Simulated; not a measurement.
# P4Ge2Ho2, PBE +U: a self-consistent calculation at fixed positions

Program: an electronic-structure code (development build), plane waves with its own PAW datasets. The cell is a known structure type with other elements put in, at an estimated volume. It was generated, and needn't be a real material.

## Input

Lengths are in Å, energies in eV and positions fractional. Keys for the starting density, mixing and convergence are left out.

```yaml
crystal:
  lattice:
    - [0.0, 6.00598801, 0.0]
    - [6.00598801, 0.0, 0.0]
    - [3.00299401, 3.00299401, -5.29291116]
  atoms:
    - { symbol: P, position: [0.6679, 0.125, 0.25] }
    - { symbol: P, position: [0.875, 0.9179, 0.75] }
    - { symbol: P, position: [0.0821, 0.625, 0.25] }
    - { symbol: P, position: [0.375, 0.3321, 0.75] }
    - { symbol: Ge, position: [0.0, 0.0, 0.0] }
    - { symbol: Ge, position: [0.75, 0.25, 0.5] }
    - { symbol: Ho, position: [0.25, 0.75, 0.5] }
    - { symbol: Ho, position: [0.5, 0.5, 0.0] }
kpoints:
  mp_grid: { grid: [4, 4, 4], shift: [0.0, 0.0, 0.0] }
magnetization:
  spin_polarized: true
scf:
  occupations: { method: fermi_dirac }
hamiltonian:
  pseudopotentials: { kind: paw }
  xc: pbe
  hubbard:
    projectors: all-electron-ortho-atomic
    sites: [{ species: Ho, l: f, u: 5.19, j: 0.66 }]
basis:
  ecutwfc: 420
```

## Result

- Free energy: -34254.9604 eV per cell, -4281.8700 eV per atom (its zero depends on the PAW datasets)
- Energy extrapolated to zero smearing: -34254.8736 eV per cell
- Valence electrons: 90
- k-points at the start of the run: 36 (the crystal's symmetry wasn't imposed)
- Spin: collinear
- Total spin moment of the cell: about 8.4 μB

Electrons near each atom are the smooth valence density's integral over a sphere (radii in Å: P 1.39, Ge 1.40, Ho 1.40). The spheres may overlap, only waves up to 11 Å⁻¹ are summed, and the values aren't ionic charges. The spin moments are the program's own, from other spheres that don't overlap.

| Atom | Electrons | Spin moment, μB |
|---|---|---|
| P 1 | 4.70 | 0.00 |
| P 2 | 4.70 | 0.00 |
| P 3 | 4.70 | 0.00 |
| P 4 | 4.70 | 0.00 |
| Ge 5 | 13.12 | 0.01 |
| Ge 6 | 13.12 | 0.01 |
| Ho 7 | 18.88 | 4.02 |
| Ho 8 | 18.88 | 4.02 |

Long-wave Fourier components of the smooth valence density, as its integral over the cell times exp(-iG·r), in electrons:

| h k l | d, Å | Re | Im |
|---|---|---|---|
| 0 1 1 | 5.224 | -4.13 | -4.14 |
| 1 0 1 | 5.224 | -4.14 | 4.13 |
| 0 1 0 | 5.224 | -4.13 | 4.13 |
| 1 0 0 | 5.224 | -4.13 | -4.13 |
| 1 1 2 | 3.312 | 48.8 | -8.77 |
| 1 -1 1 | 3.312 | 48.8 | 8.77 |
| 1 -1 -1 | 3.312 | 48.8 | -8.77 |
| 1 1 0 | 3.312 | 48.8 | 8.77 |
| 0 1 2 | 3.042 | -4.63 | 4.63 |
| 1 0 2 | 3.042 | -4.63 | -4.63 |
| 0 1 -1 | 3.042 | -4.63 | -4.63 |
| 1 0 -1 | 3.042 | -4.63 | 4.63 |
| 0 2 1 | 3.003 | 39.3 | 0.00 |
| 2 0 1 | 3.003 | 39.3 | 0.00 |

A later search on this cell and these settings reached a lower state, so the state above isn't the ground state. An open f shell has many self-consistent states, and a run often ends in a higher one.
